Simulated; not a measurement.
# Li2Al, a composed functional: a self-consistent calculation at fixed positions

Program: an electronic-structure code (development build), plane waves with its own PAW datasets. The cell is a crystal's, with a point defect. It was generated, and needn't be a real material.

## Input

Lengths are in Å, energies in eV and positions fractional. Keys for the starting density, mixing and convergence are left out.

```yaml
crystal:
  lattice:
    - [0.009862, 2.997274, 2.986688]
    - [3.006916, -0.001708, 2.998258]
    - [3.037768, 3.039696, -0.03256]
  atoms:
    - { symbol: Li, position: [0.339712, 0.227054, 0.297809] }
    - { symbol: Li, position: [0.538464, 0.432127, 0.588118] }
    - { symbol: Al, position: [0.086963, 0.974239, 0.043066] }
kpoints:
  mp_grid: { grid: [5, 5, 5], shift: [0.5, 0.0, 0.0] }
magnetization:
  spin_polarized: false
scf:
  occupations: { method: fermi_dirac }
  lower_state_search: "off"
hamiltonian:
  pseudopotentials: { kind: paw }
  xc:
    exchange: { pbe: { weight: 1.0, kappa: 1.067, mu: 0.1527 } }
    correlation: { pbe: { weight: 1.0, beta: 0.0853 } }
basis:
  ecutwfc: 420
```

## Result

- Free energy: -932.2015 eV per cell, -310.7338 eV per atom (its zero depends on the PAW datasets)
- Energy extrapolated to zero smearing: -932.1735 eV per cell
- Valence electrons: 9
- k-points at the start of the run: 63
- Spin: not polarised

Electrons near each atom are the smooth valence density's integral over a sphere (radii in Å: Li 1.40, Al 1.40). The spheres may overlap, only waves up to 11 Å⁻¹ are summed, and the values aren't ionic charges.

| Atom | Electrons |
|---|---|
| Li 1 | 2.92 |
| Li 2 | 2.68 |
| Al 3 | 1.80 |

Long-wave Fourier components of the smooth valence density, as its integral over the cell times exp(-iG·r), in electrons:

| h k l | d, Å | Re | Im |
|---|---|---|---|
| 0 0 1 | 3.522 | -1.50 | -1.04 |
| 0 1 0 | 3.475 | -0.76 | -2.64 |
| 1 1 1 | 3.472 | 0.06 | 1.70 |
| 1 0 0 | 3.457 | -2.33 | -1.57 |
| 1 0 1 | 3.019 | 0.36 | -0.20 |
| 0 1 1 | 3.017 | 0.39 | 0.01 |
| 1 1 0 | 3.009 | 0.46 | 0.93 |
| 1 1 2 | 2.148 | 1.69 | -2.47 |
| 0 1 -1 | 2.147 | 2.18 | 1.90 |
| 1 0 -1 | 2.138 | 2.86 | 0.09 |
| 1 2 1 | 2.123 | 2.75 | -0.72 |
| 1 -1 0 | 2.120 | 2.31 | -1.90 |
| 2 1 1 | 2.116 | 1.65 | -2.27 |
| 1 0 2 | 1.835 | 0.93 | 2.05 |

This state isn't known to be the ground state.
